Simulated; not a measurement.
# LiHg, r2SCAN: a self-consistent calculation at fixed positions

Program: an electronic-structure code (development build), plane waves with its own PAW datasets. The cell is a known structure type with other elements put in, at an estimated volume. It was generated, and needn't be a real material.

## Input

Lengths are in Å, energies in eV and positions fractional. Keys for the starting density, mixing and convergence are left out.

```yaml
crystal:
  lattice:
    - [0.0, 2.557787, 2.557787]
    - [2.557787, 0.0, 2.557787]
    - [2.557787, 2.557787, 0.0]
  atoms:
    - { symbol: Li, position: [0.0, 0.0, 0.0] }
    - { symbol: Hg, position: [0.5, 0.5, 0.5] }
kpoints:
  mp_grid: { grid: [6, 6, 6], shift: [0.0, 0.0, 0.0] }
magnetization:
  spin_polarized: false
scf:
  occupations: { method: cold, width: 0.1305 }
  lower_state_search: "off"
hamiltonian:
  pseudopotentials: { kind: paw }
  xc: r2scan
basis:
  ecutwfc: 500
```

## Result

- Free energy: -14033.1694 eV per cell, -7016.5847 eV per atom (its zero depends on the PAW datasets)
- Energy extrapolated to zero smearing: -14033.1693 eV per cell
- Valence electrons: 23
- k-points at the start of the run: 16
- Spin: not polarised

Electrons near each atom are the smooth valence density's integral over a sphere (radii in Å: Li 1.40, Hg 1.40). The spheres may overlap, only waves up to 11 Å⁻¹ are summed, and the values aren't ionic charges.

| Atom | Electrons |
|---|---|
| Li 1 | 3.15 |
| Hg 2 | 18.70 |

Long-wave Fourier components of the smooth valence density, as the integral over the cell of the density times exp(-iG·r), in electrons:

| h k l | d, Å | Re | Im |
|---|---|---|---|
| 0 0 1 | 2.954 | -10.5 | 0.00 |
| 0 1 0 | 2.954 | -10.5 | 0.00 |
| 1 0 0 | 2.954 | -10.5 | 0.00 |
| 1 1 1 | 2.954 | -10.5 | 0.00 |
| 0 1 1 | 2.558 | 12.4 | 0.00 |
| 1 0 1 | 2.558 | 12.4 | 0.00 |
| 1 1 0 | 2.558 | 12.4 | 0.00 |
| 1 -1 0 | 1.809 | 7.93 | 0.00 |
| 0 1 -1 | 1.809 | 7.93 | 0.00 |
| 1 0 -1 | 1.809 | 7.93 | 0.00 |
| 1 1 2 | 1.809 | 7.93 | 0.00 |
| 1 2 1 | 1.809 | 7.93 | 0.00 |
| 2 1 1 | 1.809 | 7.93 | 0.00 |
| 0 2 1 | 1.542 | -3.35 | 0.00 |

This state isn't known to be the ground state.
